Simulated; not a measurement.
# Zn2Mn4O8, a composed functional: a self-consistent calculation at fixed positions

Program: an electronic-structure code (development build), plane waves with its own PAW datasets. The cell is a known structure type with other elements put in, at an estimated volume. It was generated, and needn't be a real material.

## Input

Lengths are in Å, energies in eV and positions fractional. Keys for the starting density, mixing and convergence are left out.

```yaml
crystal:
  lattice:
    - [0.0, 3.96323936, 3.96323936]
    - [3.96323936, 0.0, 3.96323936]
    - [3.96323936, 3.96323936, 0.0]
  atoms:
    - { symbol: Zn, position: [0.125, 0.125, 0.125] }
    - { symbol: Zn, position: [0.875, 0.875, 0.875] }
    - { symbol: Mn, position: [0.5, 0.5, 0.5] }
    - { symbol: Mn, position: [0.0, 0.5, 0.5] }
    - { symbol: Mn, position: [0.5, 0.5, 0.0] }
    - { symbol: Mn, position: [0.5, 0.0, 0.5] }
    - { symbol: O, position: [0.2635, 0.2635, 0.2635] }
    - { symbol: O, position: [0.2905, 0.7365, 0.7365] }
    - { symbol: O, position: [0.2635, 0.2635, 0.7095] }
    - { symbol: O, position: [0.7365, 0.2905, 0.7365] }
    - { symbol: O, position: [0.7095, 0.2635, 0.2635] }
    - { symbol: O, position: [0.7365, 0.7365, 0.7365] }
    - { symbol: O, position: [0.2635, 0.7095, 0.2635] }
    - { symbol: O, position: [0.7365, 0.7365, 0.2905] }
kpoints:
  mp_grid: { grid: [4, 4, 4], shift: [0.0, 0.0, 0.0] }
magnetization:
  spin_polarized: false
scf:
  occupations: { method: fermi_dirac }
  lower_state_search: "off"
hamiltonian:
  pseudopotentials: { kind: paw }
  xc: { exchange: { rpw86: 0.16, slater: 0.84 }, correlation: pbesol }
basis:
  ecutwfc: 420
```

## Result

- Free energy: -26249.9758 eV per cell, -1874.9983 eV per atom (its zero depends on the PAW datasets)
- Energy extrapolated to zero smearing: -26249.6000 eV per cell
- Valence electrons: 132
- k-points at the start of the run: 8
- Spin: not polarised

Electrons near each atom are the smooth valence density's integral over a sphere (radii in Å: Zn 1.40, Mn 1.40, O 0.95). The spheres may overlap, only waves up to 11 Å⁻¹ are summed, and the values aren't ionic charges.

| Atom | Electrons |
|---|---|
| Zn 1 | 12.25 |
| Zn 2 | 12.25 |
| Mn 3 | 16.44 |
| Mn 4 | 16.44 |
| Mn 5 | 16.44 |
| Mn 6 | 16.44 |
| O 7 | 5.80 |
| O 8 | 5.80 |
| O 9 | 5.80 |
| O 10 | 5.80 |
| O 11 | 5.80 |
| O 12 | 5.80 |
| O 13 | 5.80 |
| O 14 | 5.80 |

Long-wave Fourier components of the smooth valence density, as the integral over the cell of the density times exp(-iG·r), in electrons:

| h k l | d, Å | Re | Im |
|---|---|---|---|
| 0 1 0 | 4.576 | -16.2 | 0.00 |
| 1 0 0 | 4.576 | -16.2 | 0.00 |
| 0 0 1 | 4.576 | -16.2 | 0.00 |
| 1 1 1 | 4.576 | 16.2 | 0.00 |
| 1 -1 0 | 2.802 | 17.1 | 0.00 |
| 1 2 1 | 2.802 | -17.1 | 0.00 |
| 2 1 1 | 2.802 | -17.1 | 0.00 |
| 0 1 -1 | 2.802 | 17.1 | 0.00 |
| 1 0 -1 | 2.802 | 17.1 | 0.00 |
| 1 1 2 | 2.802 | -17.1 | 0.00 |
| 0 2 1 | 2.390 | -26.7 | 0.00 |
| 2 0 1 | 2.390 | -26.7 | 0.00 |
| 1 1 -1 | 2.390 | 26.7 | 0.00 |
| 1 2 0 | 2.390 | -26.7 | 0.00 |

This state isn't known to be the ground state. Spin polarisation was switched off, and a magnetic state may lie much lower.
